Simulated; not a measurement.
# Tm2C4Cu2, PBE: a self-consistent calculation at fixed positions

Program: an electronic-structure code (development build), plane waves with its own PAW datasets. The cell is a known structure type with other elements put in, then strained and with its atoms displaced. It was generated, and needn't be a real material.

## Input

Lengths are in Å, energies in eV and positions fractional. Keys for the starting density, mixing and convergence are left out.

```yaml
crystal:
  lattice:
    - [3.336401, -1.3e-05, -0.000643]
    - [-1.3e-05, 3.337514, -0.002236]
    - [-0.001632, -0.005673, 8.483321]
  atoms:
    - { symbol: Tm, position: [0.25137, 0.253211, 0.237883] }
    - { symbol: Tm, position: [0.757608, 0.734694, 0.7655] }
    - { symbol: C, position: [0.723138, 0.25201, 0.003134] }
    - { symbol: C, position: [0.239654, 0.728577, 0.994198] }
    - { symbol: C, position: [0.754193, 0.784216, 0.34158] }
    - { symbol: C, position: [0.263676, 0.233187, 0.663163] }
    - { symbol: Cu, position: [0.738812, 0.245052, 0.505865] }
    - { symbol: Cu, position: [0.246765, 0.764537, 0.503082] }
kpoints:
  mp_grid: { grid: [5, 5, 2], shift: [0.5, 0.5, 0.5] }
magnetization:
  spin_polarized: false
scf:
  occupations: { method: fermi_dirac }
  lower_state_search: "off"
hamiltonian:
  pseudopotentials: { kind: paw }
  xc: pbe
basis:
  ecutwfc: 420
```

## Result

- Free energy: -40068.2920 eV per cell, -5008.5365 eV per atom (its zero depends on the PAW datasets)
- Energy extrapolated to zero smearing: -40067.9858 eV per cell
- Valence electrons: 100
- k-points at the start of the run: 25
- Spin: not polarised

Electrons near each atom are the smooth valence density's integral over a sphere (radii in Å: Tm 1.40, C 1.06, Cu 1.40). The spheres may overlap, only waves up to 11 Å⁻¹ are summed, and the values aren't ionic charges.

| Atom | Electrons |
|---|---|
| Tm 1 | 21.02 |
| Tm 2 | 21.08 |
| C 3 | 3.23 |
| C 4 | 3.23 |
| C 5 | 3.66 |
| C 6 | 3.67 |
| Cu 7 | 19.36 |
| Cu 8 | 19.34 |

Long-wave Fourier components of the smooth valence density, as its integral over the cell times exp(-iG·r), in electrons:

| h k l | d, Å | Re | Im |
|---|---|---|---|
| 0 0 1 | 8.483 | -29.2 | 1.11 |
| 0 0 2 | 4.242 | -0.50 | -0.88 |
| 0 1 0 | 3.337 | 0.40 | -0.19 |
| 1 0 0 | 3.336 | -0.52 | -0.07 |
| 0 1 -1 | 3.107 | 24.9 | 1.73 |
| 1 0 -1 | 3.105 | 28.5 | -0.37 |
| 1 0 1 | 3.104 | -27.3 | 0.94 |
| 0 1 1 | 3.104 | -30.4 | -1.09 |
| 0 0 3 | 2.828 | -27.4 | 2.54 |
| 0 1 -2 | 2.625 | 11.9 | 0.35 |
| 1 0 -2 | 2.623 | 6.37 | -0.30 |
| 1 0 2 | 2.622 | -9.09 | 0.60 |
| 0 1 2 | 2.621 | -6.32 | 0.14 |
| 1 -1 0 | 2.360 | 1.25 | -3.87 |

This state isn't known to be the ground state.
